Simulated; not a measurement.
# CH3, PBE: a self-consistent calculation at fixed positions

Program: an electronic-structure code (development build), plane waves with its own PAW datasets. The system is an isolated atom, molecule or cluster in a periodic box.

## Input

Lengths are in Å, energies in eV and positions fractional. Keys for the starting density, mixing and convergence are left out.

```yaml
crystal:
  lattice:
    - [10.029107, 0.0, 0.0]
    - [0.0, 10.857742, 0.0]
    - [0.0, 0.0, 11.216471]
  atoms:
    - { symbol: C, position: [0.540166873, 0.488228428, 0.502543794], spin: 1.0 }
    - { symbol: H, position: [0.502002156, 0.439247992, 0.42586222] }
    - { symbol: H, position: [0.542587828, 0.432370859, 0.57413778] }
    - { symbol: H, position: [0.457412172, 0.567629141, 0.517451735] }
kpoints:
  mp_grid: { grid: [1, 1, 1], shift: [0.0, 0.0, 0.0] }
magnetization:
  spin_polarized: true
scf:
  occupations: { method: gaussian, width: 0.0105 }
hamiltonian:
  pseudopotentials: { kind: paw }
  xc: pbe
basis:
  ecutwfc: 420
```

## Result

- Free energy: -296.6215 eV per cell, -74.1554 eV per atom (its zero depends on the PAW datasets)
- Energy extrapolated to zero smearing: -296.6215 eV per cell
- Valence electrons: 7
- k-points at the start of the run: 1
- Spin: collinear
- Total spin moment of the cell: about 1.0 μB

Electrons near each atom are the smooth valence density's integral over a sphere (radii in Å: C 1.06, H 0.66). The spheres may overlap, only waves up to 11 Å⁻¹ are summed, and the values aren't ionic charges. The spin moments are the program's own, from other spheres that don't overlap.

| Atom | Electrons | Spin moment, μB |
|---|---|---|
| C 1 | 4.16 | 0.15 |
| H 2 | 0.88 | 0.00 |
| H 3 | 0.98 | 0.00 |
| H 4 | 0.74 | 0.00 |

Long-wave Fourier components of the smooth valence density, as its integral over the cell times exp(-iG·r), in electrons:

| h k l | d, Å | Re | Im |
|---|---|---|---|
| 0 0 1 | 11.216 | -6.54 | 0.16 |
| 0 1 0 | 10.858 | -6.49 | -0.61 |
| 1 0 0 | 10.029 | -6.47 | 1.02 |
| 0 1 1 | 7.801 | 6.04 | 0.39 |
| 0 1 -1 | 7.801 | 6.09 | 0.66 |
| 1 0 1 | 7.476 | 5.97 | -1.08 |
| 1 0 -1 | 7.476 | 6.13 | -0.82 |
| 1 1 0 | 7.367 | 6.25 | -0.39 |
| 1 -1 0 | 7.367 | 5.75 | -1.54 |
| 1 1 1 | 6.158 | -5.75 | 0.57 |
| 1 1 -1 | 6.158 | -5.95 | 0.24 |
| 1 -1 1 | 6.158 | -5.34 | 1.47 |
| 1 -1 -1 | 6.158 | -5.43 | 1.33 |
| 0 0 2 | 5.608 | 5.35 | -0.28 |

This state isn't known to be the ground state.
